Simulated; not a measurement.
# Ge2Ce2, PBE with spin-orbit coupling: a self-consistent calculation at fixed positions

Program: an electronic-structure code (development build), plane waves with its own PAW datasets. The cell is a known structure type with other elements put in, at an estimated volume. It was generated, and needn't be a real material.

## Input

Lengths are in Å, energies in eV and positions fractional. Keys for the starting density, mixing and convergence are left out.

```yaml
crystal:
  lattice:
    - [0.0, 2.99058372, 2.99058372]
    - [5.98116744, 0.0, 5.98116744]
    - [2.99058372, 2.99058372, 0.0]
  atoms:
    - { symbol: Ge, position: [0.0, 0.0, 0.0] }
    - { symbol: Ge, position: [0.0, 0.5, 0.0] }
    - { symbol: Ce, position: [0.5, 0.25, 0.5], spin: 1, spin_axis: [0.70711, 0.70711, 0.0] }
    - { symbol: Ce, position: [0.5, 0.75, 0.5], spin: 1, spin_axis: [0.70711, 0.70711, 0.0] }
kpoints:
  mp_grid: { grid: [5, 3, 5], shift: [0.5, 0.5, 0.5] }
magnetization:
  noncollinear: true
  spin_orbit: true
scf:
  occupations: { method: fermi_dirac }
hamiltonian:
  pseudopotentials: { kind: paw_fr }
  xc: pbe
basis:
  ecutwfc: 420
```

## Result

- Free energy: -21755.8251 eV per cell, -5438.9563 eV per atom (its zero depends on the PAW datasets)
- Energy extrapolated to zero smearing: -21755.7020 eV per cell
- Valence electrons: 52
- k-points at the start of the run: 38
- Spin: spinor wavefunctions, with every site's spin moment under 0.01 μB

Electrons near each atom are the smooth valence density's integral over a sphere (radii in Å: Ge 1.40, Ce 1.40). The spheres may overlap, only waves up to 11 Å⁻¹ are summed, and the values aren't ionic charges.

| Atom | Electrons |
|---|---|
| Ge 1 | 13.10 |
| Ge 2 | 13.10 |
| Ce 3 | 9.28 |
| Ce 4 | 9.28 |

Long-wave Fourier components of the smooth valence density, as the integral over the cell of the density times exp(-iG·r), in electrons:

| h k l | d, Å | Re | Im |
|---|---|---|---|
| 0 0 1 | 3.453 | 9.77 | 0.00 |
| 0 2 0 | 3.453 | 9.77 | 0.00 |
| 1 0 0 | 3.453 | 9.77 | 0.00 |
| 1 2 1 | 3.453 | 9.76 | 0.00 |
| 0 2 1 | 2.991 | 28.3 | 0.00 |
| 1 0 1 | 2.991 | 28.3 | 0.00 |
| 1 2 0 | 2.991 | 28.3 | 0.00 |
| 0 2 -1 | 2.115 | 19.0 | 0.00 |
| 1 0 -1 | 2.115 | 19.0 | 0.00 |
| 1 2 2 | 2.115 | 19.0 | 0.00 |
| 1 4 1 | 2.115 | 19.0 | 0.00 |
| 1 -2 0 | 2.115 | 19.0 | 0.00 |
| 2 2 1 | 2.115 | 19.0 | 0.00 |
| 0 2 2 | 1.803 | 11.6 | 0.00 |

This state isn't known to be the ground state. An open f shell has many self-consistent states, and a run often ends in a higher one.
